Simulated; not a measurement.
# O6H6Y2, r2SCAN: a self-consistent calculation at fixed positions

Program: an electronic-structure code (development build), plane waves with its own PAW datasets. The cell is disordered. It was generated, and needn't be a real material.

## Input

Lengths are in Å, energies in eV and positions fractional. Keys for the starting density, mixing and convergence are left out.

```yaml
crystal:
  lattice:
    - [5.080929, -0.672624, 0.406854]
    - [0.872329, 4.636502, -0.321196]
    - [1.279788, 0.598588, 5.098279]
  atoms:
    - { symbol: O, position: [0.766416, 0.099328, 0.22063] }
    - { symbol: O, position: [0.468335, 0.663158, 0.076262] }
    - { symbol: O, position: [0.329339, 0.050284, 0.468615] }
    - { symbol: O, position: [0.218389, 0.151598, 0.092688] }
    - { symbol: O, position: [0.524494, 0.294913, 0.099538] }
    - { symbol: O, position: [0.033797, 0.84186, 0.22803] }
    - { symbol: H, position: [0.921358, 0.332433, 0.956561] }
    - { symbol: H, position: [0.296658, 0.827564, 0.297967] }
    - { symbol: H, position: [0.744864, 0.525671, 0.03277] }
    - { symbol: H, position: [0.911304, 0.709297, 0.04357] }
    - { symbol: H, position: [0.341959, 0.89843, 0.938541] }
    - { symbol: H, position: [0.196507, 0.058392, 0.829702] }
    - { symbol: "Y", position: [0.328558, 0.528273, 0.669749] }
    - { symbol: "Y", position: [0.800669, 0.004511, 0.703035] }
kpoints:
  mp_grid: { grid: [4, 4, 4], shift: [0.5, 0.0, 0.5] }
magnetization:
  spin_polarized: false
scf:
  occupations: { method: gaussian, width: 0.2289 }
  lower_state_search: "off"
hamiltonian:
  pseudopotentials: { kind: paw }
  xc: r2scan
basis:
  ecutwfc: 500
```

## Result

- Free energy: -11206.4858 eV per cell, -800.4633 eV per atom (its zero depends on the PAW datasets)
- Energy extrapolated to zero smearing: -11206.4334 eV per cell
- Valence electrons: 64
- k-points at the start of the run: 32
- Spin: not polarised

Electrons near each atom are the smooth valence density's integral over a sphere (radii in Å: O 0.95, H 0.66, Y 1.40). The spheres may overlap, only waves up to 11 Å⁻¹ are summed, and the values aren't ionic charges.

| Atom | Electrons |
|---|---|
| O 1 | 5.48 |
| O 2 | 5.60 |
| O 3 | 5.54 |
| O 4 | 5.49 |
| O 5 | 5.52 |
| O 6 | 5.55 |
| H 7 | 0.58 |
| H 8 | 0.54 |
| H 9 | 0.57 |
| H 10 | 0.58 |
| H 11 | 0.60 |
| H 12 | 0.58 |
| Y 13 | 8.74 |
| Y 14 | 8.77 |

Long-wave Fourier components of the smooth valence density, as its integral over the cell times exp(-iG·r), in electrons:

| h k l | d, Å | Re | Im |
|---|---|---|---|
| 0 0 1 | 5.030 | 7.23 | -5.61 |
| 1 0 0 | 4.902 | -6.34 | -6.00 |
| 0 1 0 | 4.708 | 11.7 | -2.97 |
| 1 0 1 | 4.189 | -2.68 | 1.90 |
| 0 1 1 | 3.582 | -5.74 | -7.73 |
| 1 1 0 | 3.435 | 10.4 | 8.56 |
| 1 -1 0 | 3.358 | 7.15 | 2.43 |
| 0 1 -1 | 3.309 | -2.16 | 3.72 |
| 1 1 1 | 3.272 | -0.20 | -5.16 |
| 1 0 -1 | 3.082 | -2.17 | 2.78 |
| 1 -1 1 | 3.005 | -7.71 | -0.89 |
| 1 -1 -1 | 2.620 | 13.8 | -1.90 |
| 1 0 2 | 2.570 | -9.46 | -2.80 |
| 1 1 -1 | 2.539 | 4.76 | -0.75 |

This state isn't known to be the ground state.
